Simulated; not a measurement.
# ZrLaGa3, a composed functional: a self-consistent calculation at fixed positions

Program: an electronic-structure code (development build), plane waves with its own PAW datasets. The cell is a known structure type with other elements put in, at an estimated volume. It was generated, and needn't be a real material.

## Input

Lengths are in Å, energies in eV and positions fractional. Keys for the starting density, mixing and convergence are left out.

```yaml
crystal:
  lattice:
    - [0.0, 4.317933, 0.0]
    - [4.317933, 0.0, 0.0]
    - [2.158966, 2.158966, -5.418986]
  atoms:
    - { symbol: Zr, position: [0.1352, 0.1352, 0.7296] }
    - { symbol: La, position: [0.52181, 0.52181, 0.95638] }
    - { symbol: Ga, position: [0.884, 0.384, 0.232] }
    - { symbol: Ga, position: [0.384, 0.884, 0.232] }
    - { symbol: Ga, position: [0.75099, 0.75099, 0.49802] }
kpoints:
  mp_grid: { grid: [5, 5, 4], shift: [0.5, 0.5, 0.0] }
magnetization:
  spin_polarized: false
scf:
  occupations: { method: cold, width: 0.0122 }
  lower_state_search: "off"
hamiltonian:
  pseudopotentials: { kind: paw }
  xc: { exchange: rpbe, correlation: lyp }
basis:
  ecutwfc: 420
```

## Result

- Free energy: -21805.4820 eV per cell, -4361.0964 eV per atom (its zero depends on the PAW datasets)
- Energy extrapolated to zero smearing: -21805.4821 eV per cell
- Valence electrons: 62
- k-points at the start of the run: 33
- Spin: not polarised

Electrons near each atom are the smooth valence density's integral over a sphere (radii in Å: Zr 1.40, La 1.40, Ga 1.40). The spheres may overlap, only waves up to 11 Å⁻¹ are summed, and the values aren't ionic charges.

| Atom | Electrons |
|---|---|
| Zr 1 | 9.90 |
| La 2 | 8.83 |
| Ga 3 | 12.32 |
| Ga 4 | 12.32 |
| Ga 5 | 12.34 |

Long-wave Fourier components of the smooth valence density, as its integral over the cell times exp(-iG·r), in electrons:

| h k l | d, Å | Re | Im |
|---|---|---|---|
| 0 0 1 | 5.419 | -2.40 | -11.4 |
| 0 1 0 | 4.011 | -0.91 | 5.40 |
| 1 0 0 | 4.011 | -0.91 | 5.40 |
| 0 1 1 | 4.011 | -0.91 | -5.40 |
| 1 0 1 | 4.011 | -0.91 | -5.40 |
| 1 1 1 | 3.053 | 0.87 | 0.00 |
| 1 -1 0 | 3.053 | 0.86 | 0.00 |
| 0 1 2 | 2.771 | -7.71 | 10.3 |
| 0 1 -1 | 2.771 | -7.72 | -10.3 |
| 1 0 2 | 2.771 | -7.71 | 10.3 |
| 1 0 -1 | 2.771 | -7.72 | -10.3 |
| 0 0 2 | 2.709 | -10.3 | -3.43 |
| 1 1 0 | 2.660 | -8.04 | -22.6 |
| 1 1 2 | 2.660 | -8.04 | 22.6 |

This state isn't known to be the ground state.
